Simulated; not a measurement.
# RhC2H6, PBE: a self-consistent calculation at fixed positions

Program: an electronic-structure code (development build), plane waves with its own PAW datasets. The system is an isolated atom, molecule or cluster in a periodic box.

## Input

Lengths are in Å, energies in eV and positions fractional. Keys for the starting density, mixing and convergence are left out.

```yaml
crystal:
  lattice:
    - [15.388664, 0.0, 0.0]
    - [0.0, 15.823987, 0.0]
    - [0.0, 0.0, 14.495555]
  atoms:
    - { symbol: Rh, position: [0.500805633, 0.51087552, 0.491519978] }
    - { symbol: C, position: [0.584496555, 0.594497175, 0.438099468] }
    - { symbol: H, position: [0.638711455, 0.568449787, 0.420973189] }
    - { symbol: H, position: [0.549083191, 0.625642724, 0.383548452] }
    - { symbol: H, position: [0.593658064, 0.648650639, 0.487745453] }
    - { symbol: C, position: [0.423700309, 0.413441741, 0.550243256] }
    - { symbol: H, position: [0.456057253, 0.351349361, 0.545294872] }
    - { symbol: H, position: [0.401652939, 0.433038832, 0.616451548] }
    - { symbol: H, position: [0.361288545, 0.414932774, 0.507987202] }
kpoints:
  mp_grid: { grid: [1, 1, 1], shift: [0.0, 0.0, 0.0] }
magnetization:
  spin_polarized: false
scf:
  occupations: { method: gaussian, width: 0.0617 }
  lower_state_search: "off"
hamiltonian:
  pseudopotentials: { kind: paw }
  xc: pbe
basis:
  ecutwfc: 420
```

## Result

- Free energy: -6994.5284 eV per cell, -777.1698 eV per atom (its zero depends on the PAW datasets)
- Energy extrapolated to zero smearing: -6994.5094 eV per cell
- Valence electrons: 31
- k-points at the start of the run: 1
- Spin: not polarised

Electrons near each atom are the smooth valence density's integral over a sphere (radii in Å: Rh 1.40, C 1.06, H 0.66). The spheres may overlap, only waves up to 11 Å⁻¹ are summed, and the values aren't ionic charges.

| Atom | Electrons |
|---|---|
| Rh 1 | 16.11 |
| C 2 | 4.58 |
| H 3 | 1.05 |
| H 4 | 0.88 |
| H 5 | 0.83 |
| C 6 | 4.35 |
| H 7 | 0.85 |
| H 8 | 0.91 |
| H 9 | 0.81 |

Long-wave Fourier components of the smooth valence density, as its integral over the cell times exp(-iG·r), in electrons:

| h k l | d, Å | Re | Im |
|---|---|---|---|
| 0 1 0 | 15.824 | -27.7 | 1.46 |
| 1 0 0 | 15.389 | -28.3 | 0.27 |
| 0 0 1 | 14.496 | -29.2 | -1.33 |
| 1 1 0 | 11.032 | 21.6 | -1.41 |
| 1 -1 0 | 11.032 | 29.3 | 1.26 |
| 0 1 1 | 10.689 | 28.9 | -0.14 |
| 0 1 -1 | 10.689 | 23.4 | -2.43 |
| 1 0 1 | 10.552 | 29.1 | 0.99 |
| 1 0 -1 | 10.552 | 24.3 | -1.37 |
| 1 1 1 | 8.779 | -25.0 | 0.39 |
| 1 1 -1 | 8.779 | -16.3 | 2.03 |
| 1 -1 1 | 8.779 | -27.2 | -2.39 |
| 1 -1 -1 | 8.779 | -28.0 | 0.10 |
| 0 2 0 | 7.912 | 19.8 | -2.37 |

This state isn't known to be the ground state.
